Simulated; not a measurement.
# Bi2O4ClGd, r2SCAN: a self-consistent calculation at fixed positions

Program: an electronic-structure code (development build), plane waves with its own PAW datasets. The cell is disordered. It was generated, and needn't be a real material.

## Input

Lengths are in Å, energies in eV and positions fractional. Keys for the starting density, mixing and convergence are left out.

```yaml
crystal:
  lattice:
    - [5.132267, 0.467649, 0.112895]
    - [-0.198414, 5.330725, -0.617754]
    - [1.089562, -0.045366, 5.414755]
  atoms:
    - { symbol: Bi, position: [0.959794, 0.268075, 0.461409] }
    - { symbol: Bi, position: [0.919103, 0.752176, 0.175124] }
    - { symbol: O, position: [0.282921, 0.906032, 0.832737] }
    - { symbol: O, position: [0.991137, 0.155341, 0.999541] }
    - { symbol: O, position: [0.197682, 0.584359, 0.682264] }
    - { symbol: O, position: [0.550557, 0.677739, 0.530898] }
    - { symbol: Cl, position: [0.384699, 0.908737, 0.28814] }
    - { symbol: Gd, position: [0.481184, 0.363143, 0.998054] }
kpoints:
  mp_grid: { grid: [4, 4, 4], shift: [0.5, 0.0, 0.0] }
magnetization:
  spin_polarized: false
scf:
  occupations: { method: fermi_dirac, width: 0.0475 }
  lower_state_search: standard
hamiltonian:
  pseudopotentials: { kind: paw }
  xc: r2scan
basis:
  ecutwfc: 500
```

## Result

- Free energy: -37507.8821 eV per cell, -4688.4853 eV per atom (its zero depends on the PAW datasets)
- Energy extrapolated to zero smearing: -37507.8553 eV per cell
- Valence electrons: 79
- k-points at the start of the run: 32
- Spin: not polarised

Electrons near each atom are the smooth valence density's integral over a sphere (radii in Å: Bi 1.40, O 0.95, Cl 1.28, Gd 1.40). The spheres may overlap, only waves up to 11 Å⁻¹ are summed, and the values aren't ionic charges.

| Atom | Electrons |
|---|---|
| Bi 1 | 12.72 |
| Bi 2 | 12.69 |
| O 3 | 5.33 |
| O 4 | 5.46 |
| O 5 | 5.37 |
| O 6 | 5.39 |
| Cl 7 | 6.30 |
| Gd 8 | 15.68 |

Long-wave Fourier components of the smooth valence density, as its integral over the cell times exp(-iG·r), in electrons:

| h k l | d, Å | Re | Im |
|---|---|---|---|
| 0 0 1 | 5.336 | 7.62 | -7.68 |
| 0 1 0 | 5.308 | -5.47 | -1.71 |
| 1 0 0 | 5.015 | 3.90 | -5.28 |
| 1 0 1 | 4.152 | 1.47 | -10.2 |
| 0 1 -1 | 4.065 | -2.70 | 0.12 |
| 1 1 0 | 3.803 | 8.86 | -3.79 |
| 0 1 1 | 3.520 | 3.84 | -8.68 |
| 1 -1 0 | 3.506 | 4.60 | -0.54 |
| 1 -1 1 | 3.342 | 7.45 | -25.6 |
| 1 0 -1 | 3.301 | -16.7 | 3.69 |
| 1 1 1 | 3.203 | 7.44 | 24.9 |
| 1 1 -1 | 3.001 | 4.55 | 10.7 |
| 0 0 2 | 2.668 | 12.1 | -1.95 |
| 0 2 0 | 2.654 | -13.9 | 7.07 |

This state isn't known to be the ground state.
